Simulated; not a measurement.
# Nb6Pb2, PBE: a self-consistent calculation at fixed positions

Program: an electronic-structure code (development build), plane waves with its own PAW datasets. The cell matches entry 1522362 of the Crystallography Open Database, at 0.960 times its volume per atom.

## Input

Lengths are in Å, energies in eV and positions fractional. Keys for the starting density, mixing and convergence are left out.

```yaml
crystal:
  lattice:
    - [5.24738, 0.0, 0.0]
    - [0.0, 5.24738, 0.0]
    - [0.0, 0.0, 5.24738]
  atoms:
    - { symbol: Nb, position: [0.25, 0.0, 0.5] }
    - { symbol: Nb, position: [0.5, 0.75, 0.0] }
    - { symbol: Nb, position: [0.75, 0.0, 0.5] }
    - { symbol: Nb, position: [0.5, 0.25, 0.0] }
    - { symbol: Nb, position: [0.0, 0.5, 0.75] }
    - { symbol: Nb, position: [0.0, 0.5, 0.25] }
    - { symbol: Pb, position: [0.0, 0.0, 0.0] }
    - { symbol: Pb, position: [0.5, 0.5, 0.5] }
kpoints:
  mp_grid: { grid: [4, 4, 4], shift: [0.0, 0.0, 0.0] }
magnetization:
  spin_polarized: false
scf:
  occupations: { method: fermi_dirac }
  lower_state_search: "off"
hamiltonian:
  pseudopotentials: { kind: paw }
  xc: pbe
basis:
  ecutwfc: 420
```

## Result

- Free energy: -51125.4334 eV per cell, -6390.6792 eV per atom (its zero depends on the PAW datasets)
- Energy extrapolated to zero smearing: -51125.2908 eV per cell
- Valence electrons: 106
- k-points at the start of the run: 10
- Spin: not polarised

Electrons near each atom are the smooth valence density's integral over a sphere (radii in Å: Nb 1.40, Pb 1.40). The spheres may overlap, only waves up to 11 Å⁻¹ are summed, and the values aren't ionic charges.

| Atom | Electrons |
|---|---|
| Nb 1 | 11.53 |
| Nb 2 | 11.53 |
| Nb 3 | 11.53 |
| Nb 4 | 11.53 |
| Nb 5 | 11.53 |
| Nb 6 | 11.53 |
| Pb 7 | 12.50 |
| Pb 8 | 12.50 |

Long-wave Fourier components of the smooth valence density, as its integral over the cell times exp(-iG·r), in electrons:

| h k l | d, Å | Re | Im |
|---|---|---|---|
| 0 1 1 | 3.711 | 1.40 | 0.00 |
| 0 1 -1 | 3.711 | 1.40 | 0.00 |
| 1 0 1 | 3.711 | 1.40 | 0.00 |
| 1 0 -1 | 3.711 | 1.40 | 0.00 |
| 1 1 0 | 3.711 | 1.40 | 0.00 |
| 1 -1 0 | 3.711 | 1.40 | 0.00 |
| 0 0 2 | 2.624 | 24.4 | 0.00 |
| 0 2 0 | 2.624 | 24.4 | 0.00 |
| 2 0 0 | 2.624 | 24.4 | 0.00 |
| 0 1 2 | 2.347 | 19.4 | 0.00 |
| 0 1 -2 | 2.347 | 19.4 | 0.00 |
| 0 2 1 | 2.347 | -19.4 | 0.00 |
| 0 2 -1 | 2.347 | -19.4 | 0.00 |
| 1 0 2 | 2.347 | -19.4 | 0.00 |

This state isn't known to be the ground state.
